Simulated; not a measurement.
# Ir2Mo2, r2SCAN with spin-orbit coupling: a self-consistent calculation at fixed positions

Program: an electronic-structure code (development build), plane waves with its own PAW datasets. The cell is a known structure type with other elements put in, at an estimated volume. It was generated, and needn't be a real material.

## Input

Lengths are in Å, energies in eV and positions fractional. Keys for the starting density, mixing and convergence are left out.

```yaml
crystal:
  lattice:
    - [4.473185, 0.0, 0.0]
    - [0.0, 2.773134, 0.0]
    - [0.0, 0.0, 4.833894]
  atoms:
    - { symbol: Ir, position: [0.25, 0.5, 0.667], spin: 1, spin_axis: [0.0, 0.0, 1.0] }
    - { symbol: Ir, position: [0.75, 0.5, 0.333], spin: 1, spin_axis: [0.0, 0.0, 1.0] }
    - { symbol: Mo, position: [0.25, 0.0, 0.167], spin: 2, spin_axis: [0.0, 0.0, 1.0] }
    - { symbol: Mo, position: [0.75, 0.0, 0.833], spin: 2, spin_axis: [0.0, 0.0, 1.0] }
kpoints:
  mp_grid: { grid: [4, 6, 4], shift: [0.0, 0.0, 0.0] }
magnetization:
  noncollinear: true
  spin_orbit: true
scf:
  occupations: { method: fermi_dirac }
hamiltonian:
  pseudopotentials: { kind: paw_fr }
  xc: r2scan
basis:
  ecutwfc: 500
```

## Result

- Free energy: -33772.9958 eV per cell, -8443.2490 eV per atom (its zero depends on the PAW datasets)
- Energy extrapolated to zero smearing: -33772.9545 eV per cell
- Valence electrons: 62
- k-points at the start of the run: 36
- Spin: spinor wavefunctions, with every site's spin moment under 0.01 μB

Electrons near each atom are the smooth valence density's integral over a sphere (radii in Å: Ir 1.40, Mo 1.40). The spheres may overlap, only waves up to 11 Å⁻¹ are summed, and the values aren't ionic charges.

| Atom | Electrons |
|---|---|
| Ir 1 | 16.21 |
| Ir 2 | 16.21 |
| Mo 3 | 12.82 |
| Mo 4 | 12.82 |

Long-wave Fourier components of the smooth valence density, as its integral over the cell times exp(-iG·r), in electrons:

| h k l | d, Å | Re | Im |
|---|---|---|---|
| 0 0 1 | 4.834 | -2.72 | 0.00 |
| 1 0 1 | 3.283 | 4.16 | 0.00 |
| 1 0 -1 | 3.283 | -4.16 | 0.00 |
| 0 1 0 | 2.773 | -4.26 | 0.00 |
| 0 0 2 | 2.417 | -13.7 | 0.00 |
| 0 1 1 | 2.405 | 13.4 | 0.00 |
| 0 1 -1 | 2.405 | 13.4 | 0.00 |
| 2 0 0 | 2.237 | -24.0 | 0.00 |
| 1 0 2 | 2.126 | -19.2 | 0.00 |
| 1 0 -2 | 2.126 | 19.2 | 0.00 |
| 1 1 1 | 2.119 | -19.1 | 0.00 |
| 1 1 -1 | 2.119 | 19.1 | 0.00 |
| 1 -1 1 | 2.119 | -19.1 | 0.00 |
| 1 -1 -1 | 2.119 | 19.1 | 0.00 |

This state isn't known to be the ground state.
